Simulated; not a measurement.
# SnBa2O4, PBE: a self-consistent calculation at fixed positions

Program: an electronic-structure code (development build), plane waves with its own PAW datasets. The cell is strained, with displaced atoms. It was generated, and needn't be a real material.

## Input

Lengths are in Å, energies in eV and positions fractional. Keys for the starting density, mixing and convergence are left out.

```yaml
crystal:
  lattice:
    - [-0.077462, 4.147829, -0.013152]
    - [4.254121, -0.077462, 0.049631]
    - [2.008595, 2.056313, -6.670183]
  atoms:
    - { symbol: Sn, position: [0.994188, 0.98127, 0.006271] }
    - { symbol: Ba, position: [0.304445, 0.356459, 0.297837] }
    - { symbol: Ba, position: [0.667109, 0.630829, 0.745174] }
    - { symbol: O, position: [0.011881, 0.476126, 0.986631] }
    - { symbol: O, position: [0.542309, 0.00426, 0.974239] }
    - { symbol: O, position: [0.159593, 0.197462, 0.67136] }
    - { symbol: O, position: [0.84471, 0.863625, 0.308207] }
kpoints:
  mp_grid: { grid: [5, 5, 3], shift: [0.0, 0.0, 0.5] }
magnetization:
  spin_polarized: false
scf:
  occupations: { method: fermi_dirac }
  lower_state_search: "off"
hamiltonian:
  pseudopotentials: { kind: paw }
  xc: pbe
basis:
  ecutwfc: 420
```

## Result

- Free energy: -20198.5366 eV per cell, -2885.5052 eV per atom (its zero depends on the PAW datasets)
- Energy extrapolated to zero smearing: -20198.5366 eV per cell
- Valence electrons: 58
- k-points at the start of the run: 38
- Spin: not polarised

Electrons near each atom are the smooth valence density's integral over a sphere (radii in Å: Sn 1.40, Ba 1.40, O 0.95). The spheres may overlap, only waves up to 11 Å⁻¹ are summed, and the values aren't ionic charges.

| Atom | Electrons |
|---|---|
| Sn 1 | 12.68 |
| Ba 2 | 7.40 |
| Ba 3 | 7.46 |
| O 4 | 5.72 |
| O 5 | 5.75 |
| O 6 | 5.58 |
| O 7 | 5.62 |

Long-wave Fourier components of the smooth valence density, as the integral over the cell of the density times exp(-iG·r), in electrons:

| h k l | d, Å | Re | Im |
|---|---|---|---|
| 0 0 1 | 6.687 | 16.2 | 1.05 |
| 0 1 0 | 4.079 | 8.09 | -1.05 |
| 0 1 1 | 4.024 | 9.21 | 0.12 |
| 1 0 1 | 3.966 | 6.75 | 1.22 |
| 1 0 0 | 3.953 | 11.3 | 0.88 |
| 0 0 2 | 3.344 | 4.08 | 2.85 |
| 0 1 -1 | 3.113 | 5.28 | 3.61 |
| 1 0 2 | 3.045 | 3.82 | -2.14 |
| 0 1 2 | 3.041 | 5.03 | -0.61 |
| 1 0 -1 | 3.027 | 6.00 | 4.03 |
| 1 -1 0 | 3.024 | 14.9 | 3.41 |
| 1 1 1 | 2.915 | 14.2 | -0.51 |
| 1 -1 1 | 2.777 | -4.43 | -0.98 |
| 1 -1 -1 | 2.734 | -6.08 | 1.87 |

This state isn't known to be the ground state.
